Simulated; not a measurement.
# F6PtZn, Hartree-Fock: a self-consistent calculation at fixed positions

Program: an electronic-structure code (development build), plane waves with its own PAW datasets. The cell is a known structure type with other elements put in, then strained and with its atoms displaced. It was generated, and needn't be a real material.

## Input

Lengths are in Å, energies in eV and positions fractional. Keys for the starting density, mixing and convergence are left out.

```yaml
crystal:
  lattice:
    - [2.541413, 4.38652, -0.022637]
    - [-2.422941, 4.31812, 0.026836]
    - [-0.085099, -2.899312, 4.549732]
  atoms:
    - { symbol: F, position: [0.243363, 0.61878, 0.773218] }
    - { symbol: F, position: [0.89838, 0.238425, 0.775902] }
    - { symbol: F, position: [0.63176, 0.90486, 0.773886] }
    - { symbol: F, position: [0.76928, 0.372942, 0.229523] }
    - { symbol: F, position: [0.088559, 0.746938, 0.215105] }
    - { symbol: F, position: [0.369918, 0.093648, 0.223826] }
    - { symbol: Pt, position: [0.99542, 0.005209, 0.000389] }
    - { symbol: Zn, position: [0.488429, 0.513497, 0.493352] }
kpoints:
  mp_grid: { grid: [3, 3, 2], shift: [0, 0, 0] }
magnetization:
  spin_polarized: false
scf:
  occupations: { method: fermi_dirac }
hamiltonian:
  pseudopotentials: { kind: paw }
  xc: hf
basis:
  ecutwfc: 420
```

## Result

The hybrid ran on the mesh above. Its free energy and density were then corrected to a 4×5×4 mesh, by adding the change that a PBE run showed between the two meshes.

- Free energy: -20468.6544 eV per cell, -2558.5818 eV per atom (its zero depends on the PAW datasets)
- Valence electrons: 72
- k-points at the start of the run: 10
- Spin: not polarised

Electrons near each atom are the smooth valence density's integral over a sphere (radii in Å: F 0.96, Pt 1.40, Zn 1.40). The spheres may overlap, only waves up to 11 Å⁻¹ are summed, and the values aren't ionic charges.

| Atom | Electrons |
|---|---|
| F 1 | 6.89 |
| F 2 | 6.98 |
| F 3 | 6.94 |
| F 4 | 6.93 |
| F 5 | 6.94 |
| F 6 | 6.92 |
| Pt 7 | 18.48 |
| Zn 8 | 11.03 |

Long-wave Fourier components of the smooth valence density, as the integral over the cell of the density times exp(-iG·r), in electrons:

| h k l | d, Å | Re | Im |
|---|---|---|---|
| 0 0 1 | 4.550 | 10.1 | -0.37 |
| 1 1 -1 | 4.144 | 6.56 | -0.09 |
| 1 0 0 | 4.135 | 6.39 | 0.09 |
| 0 1 0 | 4.088 | 5.25 | 0.22 |
| 1 0 -1 | 3.704 | 25.5 | 1.05 |
| 1 1 0 | 3.671 | 24.1 | 0.38 |
| 0 1 -1 | 3.586 | 24.4 | -1.46 |
| 0 1 1 | 2.687 | 15.0 | -0.11 |
| 1 1 -2 | 2.683 | 14.7 | -1.19 |
| 1 0 1 | 2.666 | 14.8 | 0.35 |
| 2 1 -1 | 2.535 | 2.71 | 0.55 |
| 1 -1 0 | 2.481 | 1.96 | 2.27 |
| 1 2 -1 | 2.475 | 1.66 | -2.16 |
| 1 0 -2 | 2.332 | 0.34 | 0.34 |

This state isn't known to be the ground state.
